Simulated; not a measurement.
# SrF6CrH2Si2Ga2Ca2, a composed functional +U: a self-consistent calculation at fixed positions

Program: an electronic-structure code (development build), plane waves with its own PAW datasets. The cell is a stack of two films. It was generated, and needn't be a real material.

## Input

Lengths are in Å, energies in eV and positions fractional. Keys for the starting density, mixing and convergence are left out.

```yaml
crystal:
  lattice:
    - [4.444032, -0.027032, 0.034074]
    - [-0.372129, 4.726846, 0.026796]
    - [0.098261, 0.079248, 12.483016]
  atoms:
    - { symbol: Sr, position: [0.170368, 0.878323, 0.044176] }
    - { symbol: F, position: [0.804437, 0.136182, 0.339309] }
    - { symbol: F, position: [0.856261, 0.564531, 0.192504] }
    - { symbol: F, position: [0.42695, 0.506228, 0.336552] }
    - { symbol: F, position: [0.361467, 0.442696, 0.134944] }
    - { symbol: F, position: [0.730526, 0.07127, 0.137109] }
    - { symbol: F, position: [0.299513, 0.999534, 0.280304] }
    - { symbol: Cr, position: [0.586412, 0.285192, 0.235795] }
    - { symbol: H, position: [0.928216, 0.815578, 0.645724] }
    - { symbol: H, position: [0.424658, 0.819396, 0.909398] }
    - { symbol: Si, position: [0.424799, 0.322269, 0.558626] }
    - { symbol: Si, position: [0.919365, 0.328041, 0.821266] }
    - { symbol: Ga, position: [0.933339, 0.447708, 0.644248] }
    - { symbol: Ga, position: [0.420096, 0.44728, 0.908155] }
    - { symbol: Ca, position: [0.922444, 0.889512, 0.46972] }
    - { symbol: Ca, position: [0.417913, 0.892719, 0.735547] }
kpoints:
  mp_grid: { grid: [4, 4, 2], shift: [0.0, 0.5, 0.0] }
magnetization:
  spin_polarized: true
scf:
  occupations: { method: fermi_dirac }
hamiltonian:
  pseudopotentials: { kind: paw }
  xc: { exchange: pbe, correlation: lyp }
  hubbard:
    projectors: all-electron-ortho-atomic
    sites: [{ species: Cr, l: d, u_eff: 5.53 }]
basis:
  ecutwfc: 420
```

## Result

- Free energy: -24288.3686 eV per cell, -1518.0230 eV per atom (its zero depends on the PAW datasets)
- Energy extrapolated to zero smearing: -24288.3032 eV per cell
- Valence electrons: 122
- k-points at the start of the run: 16
- Spin: collinear
- Total spin moment of the cell: about 2.7 μB

Electrons near each atom are the smooth valence density's integral over a sphere (radii in Å: Sr 1.40, F 0.96, Cr 1.40, H 0.66, Si 1.40, Ga 1.40, Ca 1.40). The spheres may overlap, only waves up to 11 Å⁻¹ are summed, and the values aren't ionic charges. The spin moments are the program's own, from other spheres that don't overlap.

| Atom | Electrons | Spin moment, μB |
|---|---|---|
| Sr 1 | 8.01 | 0.00 |
| F 2 | 6.79 | 0.00 |
| F 3 | 6.76 | -0.01 |
| F 4 | 6.70 | -0.03 |
| F 5 | 6.75 | 0.00 |
| F 6 | 6.80 | 0.01 |
| F 7 | 6.72 | -0.03 |
| Cr 8 | 15.66 | 2.11 |
| H 9 | 0.69 | 0.00 |
| H 10 | 0.73 | 0.00 |
| Si 11 | 3.10 | 0.00 |
| Si 12 | 3.35 | 0.00 |
| Ga 13 | 12.32 | 0.00 |
| Ga 14 | 12.05 | 0.00 |
| Ca 15 | 8.44 | 0.00 |
| Ca 16 | 8.46 | 0.00 |

Eigenvalues of the Hubbard occupation matrices (spin up; spin down):

- Cr 8 3d: 0.25 0.28 0.86 0.95 0.97; 0.09 0.10 0.11 0.21 0.23

Long-wave Fourier components of the smooth valence density, as its integral over the cell times exp(-iG·r), in electrons:

| h k l | d, Å | Re | Im |
|---|---|---|---|
| 0 0 1 | 12.481 | 4.14 | -21.2 |
| 0 0 2 | 6.241 | -22.9 | -8.39 |
| 0 1 0 | 4.724 | -10.0 | -13.8 |
| 0 1 1 | 4.437 | -18.0 | -8.46 |
| 1 0 0 | 4.428 | -12.2 | 2.55 |
| 0 1 -1 | 4.400 | 6.52 | 6.27 |
| 1 0 1 | 4.195 | -5.95 | -1.92 |
| 0 0 3 | 4.160 | 2.77 | 13.1 |
| 1 0 -1 | 4.151 | -24.5 | -21.5 |
| 0 1 2 | 3.790 | 3.86 | 17.3 |
| 0 1 -2 | 3.744 | 3.08 | 9.18 |
| 1 0 2 | 3.640 | 22.8 | -21.8 |
| 1 0 -2 | 3.583 | 5.93 | 6.88 |
| 1 -1 0 | 3.376 | -4.02 | -9.51 |

This state isn't known to be the ground state.
